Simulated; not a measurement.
# Te4Se4, a composed functional: a self-consistent calculation at fixed positions

Program: an electronic-structure code (development build), plane waves with its own PAW datasets. The cell is a known structure type with other elements put in, then strained and with its atoms displaced. It was generated, and needn't be a real material.

## Input

Lengths are in Å, energies in eV and positions fractional. Keys for the starting density, mixing and convergence are left out.

```yaml
crystal:
  lattice:
    - [2.071331, 3.636742, -0.023124]
    - [-2.012761, 3.602927, -0.035387]
    - [0.051262, -0.141213, 17.439765]
  atoms:
    - { symbol: Te, position: [0.44997, 0.27725, 0.159092] }
    - { symbol: Te, position: [0.64383, 0.644476, 0.66856] }
    - { symbol: Te, position: [0.278959, 0.396673, 0.348442] }
    - { symbol: Te, position: [0.756572, 0.599355, 0.831632] }
    - { symbol: Se, position: [0.407682, 0.301224, 0.602724] }
    - { symbol: Se, position: [0.678113, 0.626814, 0.109257] }
    - { symbol: Se, position: [0.307854, 0.344846, 0.895383] }
    - { symbol: Se, position: [0.630685, 0.685571, 0.400153] }
kpoints:
  mp_grid: { grid: [5, 5, 1], shift: [0.0, 0.5, 0.0] }
magnetization:
  spin_polarized: false
scf:
  occupations: { method: fermi_dirac }
  lower_state_search: "off"
hamiltonian:
  pseudopotentials: { kind: paw }
  xc: { exchange: pbe, correlation: pbe }
basis:
  ecutwfc: 420
```

## Result

- Free energy: -49790.5909 eV per cell, -6223.8239 eV per atom (its zero depends on the PAW datasets)
- Energy extrapolated to zero smearing: -49790.5299 eV per cell
- Valence electrons: 128
- k-points at the start of the run: 13
- Spin: not polarised

Electrons near each atom are the smooth valence density's integral over a sphere (radii in Å: Te 1.40, Se 1.40). The spheres may overlap, only waves up to 11 Å⁻¹ are summed, and the values aren't ionic charges.

| Atom | Electrons |
|---|---|
| Te 1 | 14.29 |
| Te 2 | 14.17 |
| Te 3 | 14.19 |
| Te 4 | 14.24 |
| Se 5 | 15.08 |
| Se 6 | 15.26 |
| Se 7 | 15.16 |
| Se 8 | 15.11 |

Long-wave Fourier components of the smooth valence density, as its integral over the cell times exp(-iG·r), in electrons:

| h k l | d, Å | Re | Im |
|---|---|---|---|
| 0 0 1 | 17.438 | -1.28 | 1.24 |
| 0 0 2 | 8.719 | -10.6 | 0.16 |
| 0 0 3 | 5.813 | -3.21 | -6.34 |
| 0 0 4 | 4.359 | -73.3 | 3.82 |
| 1 1 0 | 3.619 | -34.6 | 0.57 |
| 1 0 0 | 3.582 | -46.0 | 6.98 |
| 1 1 -1 | 3.555 | -8.76 | 3.10 |
| 1 1 1 | 3.532 | 4.16 | -3.61 |
| 0 1 0 | 3.532 | -48.9 | -4.04 |
| 1 0 -1 | 3.510 | 11.2 | -1.25 |
| 1 0 1 | 3.507 | 1.26 | 7.17 |
| 0 0 5 | 3.488 | 2.94 | 3.57 |
| 0 1 -1 | 3.470 | -0.11 | -0.97 |
| 0 1 1 | 3.453 | -3.92 | -6.96 |

This state isn't known to be the ground state.
